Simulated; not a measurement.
# Se4Ga2, PBE: a self-consistent calculation at fixed positions

Program: an electronic-structure code (development build), plane waves with its own PAW datasets. The cell is a crystal's, with a point defect. It was generated, and needn't be a real material.

## Input

Lengths are in Å, energies in eV and positions fractional. Keys for the starting density, mixing and convergence are left out.

```yaml
crystal:
  lattice:
    - [0.039285, 5.605829, -0.046816]
    - [5.598994, 0.039285, 0.04517]
    - [2.776325, 2.866932, -5.276624]
  atoms:
    - { symbol: Se, position: [0.409793, 0.363748, 0.741354] }
    - { symbol: Se, position: [0.624155, 0.163919, 0.20396] }
    - { symbol: Se, position: [0.842621, 0.88675, 0.759874] }
    - { symbol: Se, position: [0.139535, 0.627213, 0.243736] }
    - { symbol: Ga, position: [0.748274, 0.262247, 0.516816] }
    - { symbol: Ga, position: [0.981637, 0.039229, 0.981698] }
kpoints:
  mp_grid: { grid: [4, 4, 4], shift: [0.0, 0.5, 0.5] }
magnetization:
  spin_polarized: false
scf:
  occupations: { method: fermi_dirac, width: 0.0424 }
  lower_state_search: "off"
hamiltonian:
  pseudopotentials: { kind: paw }
  xc: pbe
basis:
  ecutwfc: 420
```

## Result

- Free energy: -29442.4704 eV per cell, -4907.0784 eV per atom (its zero depends on the PAW datasets)
- Energy extrapolated to zero smearing: -29442.4471 eV per cell
- Valence electrons: 90
- k-points at the start of the run: 32
- Spin: not polarised

Electrons near each atom are the smooth valence density's integral over a sphere (radii in Å: Se 1.40, Ga 1.40). The spheres may overlap, only waves up to 11 Å⁻¹ are summed, and the values aren't ionic charges.

| Atom | Electrons |
|---|---|
| Se 1 | 15.19 |
| Se 2 | 14.94 |
| Se 3 | 14.99 |
| Se 4 | 14.83 |
| Ga 5 | 12.56 |
| Ga 6 | 12.27 |

Long-wave Fourier components of the smooth valence density, as its integral over the cell times exp(-iG·r), in electrons:

| h k l | d, Å | Re | Im |
|---|---|---|---|
| 0 0 1 | 5.275 | 4.58 | 3.00 |
| 1 0 1 | 4.985 | 3.01 | -8.45 |
| 0 1 0 | 4.979 | 8.72 | -17.0 |
| 1 0 0 | 4.915 | 5.78 | 15.4 |
| 0 1 1 | 4.912 | 15.6 | 11.6 |
| 1 1 1 | 3.989 | 0.14 | 1.74 |
| 1 -1 0 | 3.933 | -1.24 | 0.45 |
| 1 -1 1 | 3.189 | 12.5 | 47.1 |
| 1 1 2 | 3.182 | 21.3 | -46.1 |
| 1 1 0 | 3.181 | 22.6 | 42.6 |
| 1 -1 -1 | 3.118 | 16.2 | -39.1 |
| 1 0 2 | 3.002 | 14.8 | 16.0 |
| 0 1 -1 | 3.000 | 10.3 | 1.00 |
| 1 0 -1 | 2.956 | 13.1 | -3.34 |

This state isn't known to be the ground state.
